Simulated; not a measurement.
# As2Cd2Br2S4Sr3O3, r2SCAN: a self-consistent calculation at fixed positions

Program: an electronic-structure code (development build), plane waves with its own PAW datasets. The cell is a stack of two films. It was generated, and needn't be a real material.

## Input

Lengths are in Å, energies in eV and positions fractional. Keys for the starting density, mixing and convergence are left out.

```yaml
crystal:
  lattice:
    - [3.936596, 0.208756, 0.084756]
    - [-1.623476, 6.366538, 0.003036]
    - [0.34038, 0.110416, 14.838081]
  atoms:
    - { symbol: As, position: [0.792004, 0.140859, 0.319114] }
    - { symbol: As, position: [0.232299, 0.01143, 0.56749] }
    - { symbol: Cd, position: [0.516968, 0.562117, 0.108666] }
    - { symbol: Cd, position: [0.507091, 0.569749, 0.449145] }
    - { symbol: Br, position: [0.852071, 0.27868, 0.060977] }
    - { symbol: Br, position: [0.153432, 0.838365, 0.163858] }
    - { symbol: S, position: [0.880388, 0.279394, 0.474637] }
    - { symbol: S, position: [0.170572, 0.861801, 0.414016] }
    - { symbol: S, position: [0.428973, 0.407321, 0.280078] }
    - { symbol: S, position: [0.600116, 0.748871, 0.600288] }
    - { symbol: Sr, position: [0.789452, 0.953278, 0.7553] }
    - { symbol: Sr, position: [0.077561, 0.510438, 0.851737] }
    - { symbol: Sr, position: [0.330436, 0.04495, 0.9456] }
    - { symbol: O, position: [0.146808, 0.675338, 0.705666] }
    - { symbol: O, position: [0.428078, 0.237436, 0.809305] }
    - { symbol: O, position: [0.708014, 0.768121, 0.899705] }
kpoints:
  mp_grid: { grid: [5, 3, 2], shift: [0.5, 0.5, 0.0] }
magnetization:
  spin_polarized: false
scf:
  occupations: { method: fermi_dirac }
  lower_state_search: "off"
hamiltonian:
  pseudopotentials: { kind: paw }
  xc: r2scan
basis:
  ecutwfc: 500
```

## Result

- Free energy: -47854.4236 eV per cell, -2990.9015 eV per atom (its zero depends on the PAW datasets)
- Energy extrapolated to zero smearing: -47854.3853 eV per cell
- Valence electrons: 156
- k-points at the start of the run: 16
- Spin: not polarised

Electrons near each atom are the smooth valence density's integral over a sphere (radii in Å: As 1.40, Cd 1.40, Br 1.40, S 1.32, Sr 1.40, O 0.95). The spheres may overlap, only waves up to 11 Å⁻¹ are summed, and the values aren't ionic charges.

| Atom | Electrons |
|---|---|
| As 1 | 13.56 |
| As 2 | 13.70 |
| Cd 3 | 18.59 |
| Cd 4 | 18.65 |
| Br 5 | 6.19 |
| Br 6 | 6.08 |
| S 7 | 5.20 |
| S 8 | 5.18 |
| S 9 | 5.19 |
| S 10 | 5.18 |
| Sr 11 | 8.11 |
| Sr 12 | 8.07 |
| Sr 13 | 8.10 |
| O 14 | 5.50 |
| O 15 | 5.58 |
| O 16 | 5.58 |

Long-wave Fourier components of the smooth valence density, as its integral over the cell times exp(-iG·r), in electrons:

| h k l | d, Å | Re | Im |
|---|---|---|---|
| 0 0 1 | 14.827 | -9.42 | -4.96 |
| 0 0 2 | 7.413 | 12.5 | 7.33 |
| 0 1 0 | 6.443 | -5.13 | 9.38 |
| 0 1 1 | 5.933 | -18.7 | 13.7 |
| 0 1 -1 | 5.886 | 0.14 | -17.2 |
| 0 0 3 | 4.942 | -18.5 | -16.4 |
| 0 1 2 | 4.890 | 6.82 | 8.35 |
| 0 1 -2 | 4.837 | -21.7 | 3.92 |
| 0 1 3 | 3.942 | 29.2 | 20.7 |
| 0 1 -3 | 3.901 | 12.1 | -43.4 |
| 1 0 0 | 3.863 | -22.7 | -1.81 |
| 1 0 1 | 3.781 | 10.9 | 16.5 |
| 0 0 4 | 3.707 | -13.6 | -9.56 |
| 1 0 -1 | 3.697 | -12.0 | -7.36 |

This state isn't known to be the ground state.
